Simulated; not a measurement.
# K2F6FeNa, r2SCAN: a self-consistent calculation at fixed positions

Program: an electronic-structure code (development build), plane waves with its own PAW datasets. The cell is a known structure type with other elements put in, at an estimated volume. It was generated, and needn't be a real material.

## Input

Lengths are in Å, energies in eV and positions fractional. Keys for the starting density, mixing and convergence are left out.

```yaml
crystal:
  lattice:
    - [0.0, 4.1782926, 4.1782926]
    - [4.1782926, 0.0, 4.1782926]
    - [4.1782926, 4.1782926, 0.0]
  atoms:
    - { symbol: K, position: [0.25, 0.25, 0.25] }
    - { symbol: K, position: [0.75, 0.75, 0.75] }
    - { symbol: F, position: [0.762, 0.238, 0.238] }
    - { symbol: F, position: [0.238, 0.762, 0.238] }
    - { symbol: F, position: [0.238, 0.762, 0.762] }
    - { symbol: F, position: [0.762, 0.238, 0.762] }
    - { symbol: F, position: [0.238, 0.238, 0.762] }
    - { symbol: F, position: [0.762, 0.762, 0.238] }
    - { symbol: Fe, position: [0.0, 0.0, 0.0] }
    - { symbol: Na, position: [0.5, 0.5, 0.5] }
kpoints:
  mp_grid: { grid: [4, 4, 4], shift: [0.0, 0.0, 0.0] }
magnetization:
  spin_polarized: false
scf:
  occupations: { method: fermi_dirac }
  lower_state_search: "off"
hamiltonian:
  pseudopotentials: { kind: paw }
  xc: r2scan
basis:
  ecutwfc: 500
```

## Result

- Free energy: -13927.4503 eV per cell, -1392.7450 eV per atom (its zero depends on the PAW datasets)
- Energy extrapolated to zero smearing: -13927.3175 eV per cell
- Valence electrons: 85
- k-points at the start of the run: 8
- Spin: not polarised

Electrons near each atom are the smooth valence density's integral over a sphere (radii in Å: K 1.40, F 0.96, Fe 1.40, Na 1.40). The spheres may overlap, only waves up to 11 Å⁻¹ are summed, and the values aren't ionic charges.

| Atom | Electrons |
|---|---|
| K 1 | 7.80 |
| K 2 | 7.80 |
| F 3 | 6.71 |
| F 4 | 6.71 |
| F 5 | 6.71 |
| F 6 | 6.71 |
| F 7 | 6.71 |
| F 8 | 6.71 |
| Fe 9 | 15.81 |
| Na 10 | 8.62 |

Long-wave Fourier components of the smooth valence density, as its integral over the cell times exp(-iG·r), in electrons:

| h k l | d, Å | Re | Im |
|---|---|---|---|
| 0 0 1 | 4.825 | 8.70 | 0.00 |
| 0 1 0 | 4.825 | 8.70 | 0.00 |
| 1 0 0 | 4.825 | 8.70 | 0.00 |
| 1 1 1 | 4.825 | 8.70 | 0.00 |
| 0 1 1 | 4.178 | 20.3 | 0.00 |
| 1 0 1 | 4.178 | 20.3 | 0.00 |
| 1 1 0 | 4.178 | 20.3 | 0.00 |
| 0 1 -1 | 2.954 | 17.0 | 0.00 |
| 1 0 -1 | 2.954 | 17.0 | 0.00 |
| 1 1 2 | 2.954 | 17.0 | 0.00 |
| 1 -1 0 | 2.954 | 17.0 | 0.00 |
| 1 2 1 | 2.954 | 17.0 | 0.00 |
| 2 1 1 | 2.954 | 17.0 | 0.00 |
| 1 1 -1 | 2.520 | 3.18 | 0.00 |

This state isn't known to be the ground state.
